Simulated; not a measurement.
# Ru3TmBGa, r2SCAN: a self-consistent calculation at fixed positions

Program: an electronic-structure code (development build), plane waves with its own PAW datasets. The cell is a crystal's, with a point defect. It was generated, and needn't be a real material.

## Input

Lengths are in Å, energies in eV and positions fractional. Keys for the starting density, mixing and convergence are left out.

```yaml
crystal:
  lattice:
    - [2.90275, 5.089692, -0.001694]
    - [-2.963507, 5.12477, -0.003553]
    - [0.001026, -0.001671, 3.237096]
  atoms:
    - { symbol: Ru, position: [0.526971, 0.492343, 0.493039] }
    - { symbol: Ru, position: [0.507355, 0.989583, 0.518314] }
    - { symbol: Ru, position: [0.001458, 0.501972, 0.513209] }
    - { symbol: Tm, position: [0.989919, 0.999012, 0.026857] }
    - { symbol: B, position: [0.340938, 0.323641, 0.026252] }
    - { symbol: Ga, position: [0.669116, 0.659757, 0.997428] }
kpoints:
  mp_grid: { grid: [4, 4, 6], shift: [0.5, 0.0, 0.5] }
magnetization:
  spin_polarized: false
scf:
  occupations: { method: gaussian, width: 0.0176 }
  lower_state_search: standard
hamiltonian:
  pseudopotentials: { kind: paw }
  xc: r2scan
basis:
  ecutwfc: 500
```

## Result

- Free energy: -34540.0066 eV per cell, -5756.6678 eV per atom (its zero depends on the PAW datasets)
- Energy extrapolated to zero smearing: -34540.0052 eV per cell
- Valence electrons: 87
- k-points at the start of the run: 48
- Spin: not polarised

Electrons near each atom are the smooth valence density's integral over a sphere (radii in Å: Ru 1.40, Tm 1.40, B 1.15, Ga 1.40). The spheres may overlap, only waves up to 11 Å⁻¹ are summed, and the values aren't ionic charges.

| Atom | Electrons |
|---|---|
| Ru 1 | 15.29 |
| Ru 2 | 15.22 |
| Ru 3 | 15.20 |
| Tm 4 | 20.77 |
| B 5 | 2.59 |
| Ga 6 | 13.44 |

Long-wave Fourier components of the smooth valence density, as its integral over the cell times exp(-iG·r), in electrons:

| h k l | d, Å | Re | Im |
|---|---|---|---|
| 0 1 0 | 5.113 | -0.75 | 8.01 |
| 1 1 0 | 5.107 | -0.33 | -8.19 |
| 1 0 0 | 5.061 | -0.21 | 11.9 |
| 0 0 1 | 3.237 | -3.71 | -1.28 |
| 1 2 0 | 2.960 | 16.2 | 1.52 |
| 1 -1 0 | 2.933 | 16.0 | -0.77 |
| 2 1 0 | 2.929 | 16.4 | 4.92 |
| 0 1 -1 | 2.736 | 18.8 | 7.93 |
| 1 1 -1 | 2.735 | 18.3 | 0.06 |
| 0 1 1 | 2.734 | 18.0 | 4.28 |
| 1 1 1 | 2.733 | 19.2 | -9.15 |
| 1 0 1 | 2.727 | 18.4 | 3.33 |
| 1 0 -1 | 2.727 | 18.6 | 8.05 |
| 0 2 0 | 2.557 | 34.5 | -4.94 |

This state isn't known to be the ground state.
